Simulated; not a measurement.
# SnTe2N2H4, HSE06: a self-consistent calculation at fixed positions

Program: an electronic-structure code (development build), plane waves with its own PAW datasets. The cell is a known structure type with other elements put in, then strained and with its atoms displaced. It was generated, and needn't be a real material.

## Input

Lengths are in Å, energies in eV and positions fractional. Keys for the starting density, mixing and convergence are left out.

```yaml
crystal:
  lattice:
    - [0.058919, 3.705055, 0.003988]
    - [6.129502, -1.755562, -0.101611]
    - [1.66301, 0.018801, -5.555006]
  atoms:
    - { symbol: Sn, position: [0.040195, 0.029686, 0.988388] }
    - { symbol: Te, position: [0.873703, 0.770909, 0.748639] }
    - { symbol: Te, position: [0.141906, 0.244208, 0.240258] }
    - { symbol: "N", position: [0.633296, 0.226928, 0.808079] }
    - { symbol: "N", position: [0.389548, 0.769599, 0.219861] }
    - { symbol: H, position: [0.593853, 0.238432, 0.595076] }
    - { symbol: H, position: [0.402955, 0.789018, 0.432866] }
    - { symbol: H, position: [0.714321, 0.412109, 0.791703] }
    - { symbol: H, position: [0.2649, 0.59663, 0.234703] }
kpoints:
  mp_grid: { grid: [4, 2, 2], shift: [0, 0, 0] }
magnetization:
  spin_polarized: false
scf:
  occupations: { method: fermi_dirac }
hamiltonian:
  pseudopotentials: { kind: paw }
  xc: hse06
total_charge: 1
basis:
  ecutwfc: 420
```

## Result

The hybrid ran on the mesh above. Its free energy and density were then corrected to a 5×3×3 mesh, by adding the change that a PBE run showed between the two meshes.

- Free energy: -20830.1299 eV per cell, -2314.4589 eV per atom (its zero depends on the PAW datasets)
- Valence electrons: 59
- k-points at the start of the run: 12
- Spin: not polarised

Electrons near each atom are the smooth valence density's integral over a sphere (radii in Å: Sn 1.40, Te 1.40, N 1.02, H 0.66). The spheres may overlap, only waves up to 11 Å⁻¹ are summed, and the values aren't ionic charges.

| Atom | Electrons |
|---|---|
| Sn 1 | 12.63 |
| Te 2 | 14.00 |
| Te 3 | 14.18 |
| N 4 | 4.98 |
| N 5 | 4.88 |
| H 6 | 0.66 |
| H 7 | 0.63 |
| H 8 | 0.82 |
| H 9 | 0.91 |

Long-wave Fourier components of the smooth valence density, as its integral over the cell times exp(-iG·r), in electrons:

| h k l | d, Å | Re | Im |
|---|---|---|---|
| 0 1 0 | 5.870 | 13.9 | -2.22 |
| 0 0 1 | 5.527 | 13.5 | 0.67 |
| 0 1 1 | 4.815 | -4.37 | -1.74 |
| 1 0 0 | 3.564 | 16.3 | -2.64 |
| 0 1 -1 | 3.527 | 21.2 | -4.83 |
| 1 -1 0 | 3.501 | 18.6 | -0.25 |
| 1 0 1 | 3.124 | -12.5 | -0.38 |
| 1 -1 -1 | 3.090 | -9.36 | -0.86 |
| 0 2 1 | 2.994 | 4.10 | -2.26 |
| 0 2 0 | 2.935 | -17.6 | -1.20 |
| 1 0 -1 | 2.881 | 26.3 | -3.34 |
| 0 1 2 | 2.855 | 8.18 | -0.82 |
| 1 -1 1 | 2.841 | 23.1 | -0.05 |
| 0 0 2 | 2.764 | -15.7 | 0.90 |

This state isn't known to be the ground state.
